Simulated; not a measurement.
# Cu4Si4Sc4Cr6O6Br6, a composed functional: a self-consistent calculation at fixed positions

Program: an electronic-structure code (development build), plane waves with its own PAW datasets. The cell is a stack of two films. It was generated, and needn't be a real material.

## Input

Lengths are in Å, energies in eV and positions fractional. Keys for the starting density, mixing and convergence are left out.

```yaml
crystal:
  lattice:
    - [3.866829, -0.036382, -0.056666]
    - [-0.072647, 7.717473, 0.10144]
    - [-0.255273, 0.228854, 16.972907]
  atoms:
    - { symbol: Cu, position: [0.273902, 0.722437, 0.030074] }
    - { symbol: Cu, position: [0.775923, 0.72686, 0.209786] }
    - { symbol: Cu, position: [0.781974, 0.23528, 0.091463] }
    - { symbol: Cu, position: [0.271118, 0.228802, 0.277143] }
    - { symbol: Si, position: [0.275831, 0.237132, 0.027287] }
    - { symbol: Si, position: [0.746377, 0.226832, 0.215904] }
    - { symbol: Si, position: [0.754919, 0.733073, 0.088932] }
    - { symbol: Si, position: [0.266014, 0.740453, 0.268709] }
    - { symbol: Sc, position: [0.270073, 0.497238, 0.154585] }
    - { symbol: Sc, position: [0.755039, 0.486762, 0.327028] }
    - { symbol: Sc, position: [0.261939, 0.979128, 0.152122] }
    - { symbol: Sc, position: [0.741147, 0.977962, 0.32864] }
    - { symbol: Cr, position: [0.700921, 0.23311, 0.441683] }
    - { symbol: Cr, position: [0.688863, 0.240592, 0.638424] }
    - { symbol: Cr, position: [0.694206, 0.240464, 0.825549] }
    - { symbol: Cr, position: [0.179187, 0.019363, 0.532511] }
    - { symbol: Cr, position: [0.172464, 0.010508, 0.72858] }
    - { symbol: Cr, position: [0.240529, 0.035121, 0.924372] }
    - { symbol: O, position: [0.706726, 0.091191, 0.541452] }
    - { symbol: O, position: [0.682208, 0.092711, 0.731463] }
    - { symbol: O, position: [0.712992, 0.110414, 0.930435] }
    - { symbol: O, position: [0.167823, 0.162416, 0.434586] }
    - { symbol: O, position: [0.191153, 0.169158, 0.62605] }
    - { symbol: O, position: [0.200799, 0.170859, 0.831696] }
    - { symbol: Br, position: [0.704638, 0.463131, 0.534556] }
    - { symbol: Br, position: [0.68155, 0.459714, 0.734632] }
    - { symbol: Br, position: [0.714376, 0.454034, 0.936471] }
    - { symbol: Br, position: [0.200247, 0.806127, 0.440579] }
    - { symbol: Br, position: [0.210298, 0.806164, 0.629934] }
    - { symbol: Br, position: [0.177493, 0.820357, 0.829044] }
kpoints:
  mp_grid: { grid: [5, 3, 1], shift: [0.5, 0.5, 0.5] }
magnetization:
  spin_polarized: false
scf:
  occupations: { method: fermi_dirac, width: 0.0249 }
  lower_state_search: "off"
hamiltonian:
  pseudopotentials: { kind: paw }
  xc: { exchange: r2scan, correlation: pbe }
basis:
  ecutwfc: 500
```

## Result

- Free energy: -78099.7107 eV per cell, -2603.3237 eV per atom (its zero depends on the PAW datasets)
- Energy extrapolated to zero smearing: -78099.6748 eV per cell
- Valence electrons: 298
- k-points at the start of the run: 8
- Spin: not polarised

Electrons near each atom are the smooth valence density's integral over a sphere (radii in Å: Cu 1.40, Si 1.40, Sc 1.40, Cr 1.40, O 0.95, Br 1.40). The spheres may overlap, only waves up to 11 Å⁻¹ are summed, and the values aren't ionic charges.

| Atom | Electrons |
|---|---|
| Cu 1 | 18.74 |
| Cu 2 | 19.47 |
| Cu 3 | 19.08 |
| Cu 4 | 18.93 |
| Si 5 | 3.50 |
| Si 6 | 4.03 |
| Si 7 | 4.03 |
| Si 8 | 3.84 |
| Sc 9 | 9.50 |
| Sc 10 | 9.43 |
| Sc 11 | 9.46 |
| Sc 12 | 9.47 |
| Cr 13 | 13.70 |
| Cr 14 | 13.87 |
| Cr 15 | 13.88 |
| Cr 16 | 14.09 |
| Cr 17 | 13.79 |
| Cr 18 | 13.90 |
| O 19 | 5.77 |
| O 20 | 5.79 |
| O 21 | 5.67 |
| O 22 | 5.70 |
| O 23 | 5.75 |
| O 24 | 5.78 |
| Br 25 | 6.24 |
| Br 26 | 6.30 |
| Br 27 | 6.12 |
| Br 28 | 6.27 |
| Br 29 | 6.30 |
| Br 30 | 6.35 |

Long-wave Fourier components of the smooth valence density, as its integral over the cell times exp(-iG·r), in electrons:

| h k l | d, Å | Re | Im |
|---|---|---|---|
| 0 0 1 | 16.963 | 10.3 | -20.5 |
| 0 0 2 | 8.482 | -13.2 | -17.3 |
| 0 1 0 | 7.714 | 51.4 | -55.2 |
| 0 1 1 | 7.093 | 9.14 | 47.6 |
| 0 1 -1 | 6.954 | -34.5 | -5.12 |
| 0 1 2 | 5.783 | 18.2 | 9.54 |
| 0 0 3 | 5.654 | -8.57 | 4.90 |
| 0 1 -2 | 5.634 | -9.11 | -3.31 |
| 0 1 3 | 4.619 | -10.4 | 8.44 |
| 0 1 -3 | 4.505 | -2.50 | -1.30 |
| 0 0 4 | 4.241 | 8.43 | -7.13 |
| 1 0 0 | 3.865 | -0.10 | 0.95 |
| 0 2 0 | 3.857 | -41.5 | -39.0 |
| 1 0 -1 | 3.793 | -9.90 | -11.9 |

This state isn't known to be the ground state.
